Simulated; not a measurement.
# Mo4S8Ga, PBE: a self-consistent calculation at fixed positions

Program: an electronic-structure code (development build), plane waves with its own PAW datasets. The cell is strained, with displaced atoms. It was generated, and needn't be a real material.

## Input

Lengths are in Å, energies in eV and positions fractional. Keys for the starting density, mixing and convergence are left out.

```yaml
crystal:
  lattice:
    - [-0.01253, 4.619107, 4.676037]
    - [4.647296, -0.058044, 4.721552]
    - [4.819857, 4.837183, -0.230606]
  atoms:
    - { symbol: Mo, position: [0.371493, 0.418238, 0.418799] }
    - { symbol: Mo, position: [0.821942, 0.36917, 0.403515] }
    - { symbol: Mo, position: [0.418956, 0.393854, 0.814989] }
    - { symbol: Mo, position: [0.383313, 0.805953, 0.393916] }
    - { symbol: S, position: [0.643658, 0.570634, 0.685996] }
    - { symbol: S, position: [0.077149, 0.649719, 0.687756] }
    - { symbol: S, position: [0.694463, 0.611429, 0.062946] }
    - { symbol: S, position: [0.667779, 0.066662, 0.650545] }
    - { symbol: S, position: [0.185042, 0.083931, 0.128275] }
    - { symbol: S, position: [0.622202, 0.166034, 0.104041] }
    - { symbol: S, position: [0.165287, 0.15551, 0.538743] }
    - { symbol: S, position: [0.124683, 0.588232, 0.160668] }
    - { symbol: Ga, position: [0.005768, 0.076452, 0.997263] }
kpoints:
  mp_grid: { grid: [4, 4, 3], shift: [0.5, 0.0, 0.5] }
magnetization:
  spin_polarized: false
scf:
  occupations: { method: fermi_dirac }
  lower_state_search: "off"
hamiltonian:
  pseudopotentials: { kind: paw }
  xc: pbe
basis:
  ecutwfc: 420
```

## Result

- Free energy: -30825.9486 eV per cell, -2371.2268 eV per atom (its zero depends on the PAW datasets)
- Energy extrapolated to zero smearing: -30825.8829 eV per cell
- Valence electrons: 117
- k-points at the start of the run: 24
- Spin: not polarised

Electrons near each atom are the smooth valence density's integral over a sphere (radii in Å: Mo 1.40, S 1.32, Ga 1.40). The spheres may overlap, only waves up to 11 Å⁻¹ are summed, and the values aren't ionic charges.

| Atom | Electrons |
|---|---|
| Mo 1 | 12.93 |
| Mo 2 | 13.08 |
| Mo 3 | 13.49 |
| Mo 4 | 12.99 |
| S 5 | 5.97 |
| S 6 | 5.63 |
| S 7 | 5.38 |
| S 8 | 5.53 |
| S 9 | 6.07 |
| S 10 | 5.59 |
| S 11 | 5.64 |
| S 12 | 5.42 |
| Ga 13 | 12.90 |

Long-wave Fourier components of the smooth valence density, as the integral over the cell of the density times exp(-iG·r), in electrons:

| h k l | d, Å | Re | Im |
|---|---|---|---|
| 0 0 1 | 5.746 | -9.98 | -7.07 |
| 0 1 0 | 5.476 | -14.1 | -16.4 |
| 1 0 0 | 5.408 | -8.62 | -9.98 |
| 1 1 1 | 5.391 | -15.2 | 4.72 |
| 1 1 0 | 4.806 | 20.5 | -4.44 |
| 1 0 1 | 4.749 | 10.5 | 0.52 |
| 0 1 1 | 4.735 | 16.8 | -5.60 |
| 0 1 -1 | 3.478 | 11.2 | -0.49 |
| 1 0 -1 | 3.438 | 14.4 | 6.83 |
| 1 1 2 | 3.408 | 12.2 | -4.20 |
| 1 2 1 | 3.312 | 9.42 | -11.3 |
| 1 -1 0 | 3.301 | 9.20 | 2.15 |
| 2 1 1 | 3.286 | 9.82 | -5.74 |
| 1 1 -1 | 2.978 | 15.0 | 4.45 |

This state isn't known to be the ground state.
